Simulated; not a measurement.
# V2Cu2Li2O8, PBE +U: a self-consistent calculation at fixed positions

Program: an electronic-structure code (development build), plane waves with its own PAW datasets. The cell is strained, with displaced atoms. It was generated, and needn't be a real material.

## Input

Lengths are in Å, energies in eV and positions fractional. Keys for the starting density, mixing and convergence are left out.

```yaml
crystal:
  lattice:
    - [-0.025856, 5.820295, 0.037356]
    - [5.600102, -0.025153, -0.013604]
    - [2.797654, 2.869441, -4.352932]
  atoms:
    - { symbol: V, position: [0.623487, 0.367297, 0.251677] }
    - { symbol: V, position: [0.364099, 0.610291, 0.763982] }
    - { symbol: Cu, position: [0.997753, 0.992957, 0.009527] }
    - { symbol: Cu, position: [0.501211, 0.001877, 0.995996] }
    - { symbol: Li, position: [0.99968, 0.007399, 0.495463] }
    - { symbol: Li, position: [0.997591, 0.506532, 0.50613] }
    - { symbol: O, position: [0.241537, 0.246757, 0.510078] }
    - { symbol: O, position: [0.734065, 0.243681, 0.520625] }
    - { symbol: O, position: [0.746118, 0.751901, 0.497828] }
    - { symbol: O, position: [0.249992, 0.747974, 0.496732] }
    - { symbol: O, position: [0.254917, 0.25619, 0.000598] }
    - { symbol: O, position: [0.245984, 0.751352, 0.989341] }
    - { symbol: O, position: [0.752856, 0.241417, 0.010126] }
    - { symbol: O, position: [0.761616, 0.762861, 0.997764] }
kpoints:
  mp_grid: { grid: [4, 4, 4], shift: [0.0, 0.0, 0.5] }
magnetization:
  spin_polarized: true
scf:
  occupations: { method: fermi_dirac, width: 0.0136 }
hamiltonian:
  pseudopotentials: { kind: paw }
  xc: pbe
  hubbard:
    projectors: all-electron-ortho-atomic
    sites: [{ species: Cu, l: d, u_eff: 6.17 }]
basis:
  ecutwfc: 420
```

## Result

- Free energy: -24025.6343 eV per cell, -1716.1167 eV per atom (its zero depends on the PAW datasets)
- Energy extrapolated to zero smearing: -24025.6343 eV per cell
- Valence electrons: 118
- k-points at the start of the run: 32
- Spin: collinear
- Total spin moment of the cell: about 2.0 μB

Electrons near each atom are the smooth valence density's integral over a sphere (radii in Å: V 1.40, Cu 1.40, Li 1.40, O 0.95). The spheres may overlap, only waves up to 11 Å⁻¹ are summed, and the values aren't ionic charges. The spin moments are the program's own, from other spheres that don't overlap.

| Atom | Electrons | Spin moment, μB |
|---|---|---|
| V 1 | 13.47 | 0.01 |
| V 2 | 14.07 | 0.00 |
| Cu 3 | 18.95 | 0.69 |
| Cu 4 | 18.76 | 0.70 |
| Li 5 | 3.47 | 0.00 |
| Li 6 | 3.51 | 0.00 |
| O 7 | 5.62 | 0.03 |
| O 8 | 5.64 | 0.04 |
| O 9 | 5.63 | 0.03 |
| O 10 | 5.64 | 0.04 |
| O 11 | 5.80 | 0.08 |
| O 12 | 5.75 | 0.06 |
| O 13 | 5.74 | 0.06 |
| O 14 | 5.68 | 0.14 |

Long-wave Fourier components of the smooth valence density, as its integral over the cell times exp(-iG·r), in electrons:

| h k l | d, Å | Re | Im |
|---|---|---|---|
| 1 0 0 | 4.871 | -9.57 | -0.19 |
| 1 0 1 | 4.814 | 11.0 | -1.20 |
| 0 1 1 | 4.724 | 19.1 | -0.54 |
| 0 1 0 | 4.703 | 19.3 | -0.43 |
| 0 0 1 | 4.364 | 28.7 | 0.35 |
| 1 -1 0 | 4.053 | -0.13 | -0.16 |
| 1 1 1 | 4.017 | -0.17 | 1.13 |
| 1 -1 -1 | 2.989 | 16.0 | 1.53 |
| 1 1 0 | 2.964 | 16.0 | 4.38 |
| 1 -1 1 | 2.952 | -16.0 | -0.59 |
| 1 1 2 | 2.948 | -16.0 | -0.34 |
| 2 0 1 | 2.910 | 8.98 | 0.85 |
| 0 2 1 | 2.800 | 39.8 | 2.62 |
| 1 0 -1 | 2.616 | -14.1 | 0.46 |

This state isn't known to be the ground state.
